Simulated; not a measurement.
# LiDyNa, a composed functional: a self-consistent calculation at fixed positions

Program: an electronic-structure code (development build), plane waves with its own PAW datasets. The cell is a known structure type with other elements put in, then strained and with its atoms displaced. It was generated, and needn't be a real material.

## Input

Lengths are in Å, energies in eV and positions fractional. Keys for the starting density, mixing and convergence are left out.

```yaml
crystal:
  lattice:
    - [0.025463, 5.216558, 0.004704]
    - [5.227715, 0.025463, 0.01945]
    - [2.606116, 2.616059, -5.453451]
  atoms:
    - { symbol: Li, position: [0.998668, 0.991729, 0.98709] }
    - { symbol: Dy, position: [0.278794, 0.763038, 0.469728], spin: 5.0 }
    - { symbol: Na, position: [0.570303, 0.498936, 0.952679] }
kpoints:
  mp_grid: { grid: [2, 2, 2], shift: [0, 0, 0] }
magnetization:
  spin_polarized: true
scf:
  occupations: { method: fermi_dirac }
hamiltonian:
  pseudopotentials: { kind: paw }
  xc:
    exchange: pbe
    correlation: pbe
    exx: { coeff: 0.483, omega: 0.312 }
basis:
  ecutwfc: 420
```

## Result

The hybrid ran on the mesh above. Its free energy and density were then corrected to a 4×4×4 mesh, by adding the change that a PBE run showed between the two meshes.

- Free energy: -12297.0099 eV per cell, -4099.0033 eV per atom (its zero depends on the PAW datasets)
- Valence electrons: 32
- k-points at the start of the run: 8
- Spin: collinear
- Total spin moment of the cell: about 5.9 μB

Electrons near each atom are the smooth valence density's integral over a sphere (radii in Å: Li 1.40, Dy 1.40, Na 1.40). The spheres may overlap, only waves up to 11 Å⁻¹ are summed, and the values aren't ionic charges. The spin moments are the program's own, from other spheres that don't overlap.

| Atom | Electrons | Spin moment, μB |
|---|---|---|
| Li 1 | 2.33 | 0.03 |
| Dy 2 | 17.47 | 5.69 |
| Na 3 | 8.21 | 0.07 |

Long-wave Fourier components of the smooth valence density, as its integral over the cell times exp(-iG·r), in electrons:

| h k l | d, Å | Re | Im |
|---|---|---|---|
| 0 0 1 | 5.465 | -6.31 | -0.60 |
| 0 1 0 | 4.730 | -4.11 | 15.7 |
| 1 0 0 | 4.711 | -7.48 | -12.1 |
| 1 0 1 | 4.705 | -5.48 | 16.9 |
| 0 1 1 | 4.702 | -3.37 | -17.6 |
| 1 1 1 | 3.711 | -5.05 | 0.33 |
| 1 -1 0 | 3.675 | -5.74 | -1.77 |
| 1 1 0 | 3.079 | 20.1 | -5.99 |
| 1 1 2 | 3.061 | 20.9 | 2.94 |
| 1 -1 1 | 3.055 | 20.9 | 0.21 |
| 1 -1 -1 | 3.044 | 18.8 | -8.37 |
| 0 1 -1 | 3.000 | -7.92 | -10.0 |
| 1 0 -1 | 2.990 | 1.32 | 15.9 |
| 1 0 2 | 2.985 | -2.41 | -12.7 |

This state isn't known to be the ground state. An open f shell has many self-consistent states, and a run often ends in a higher one.
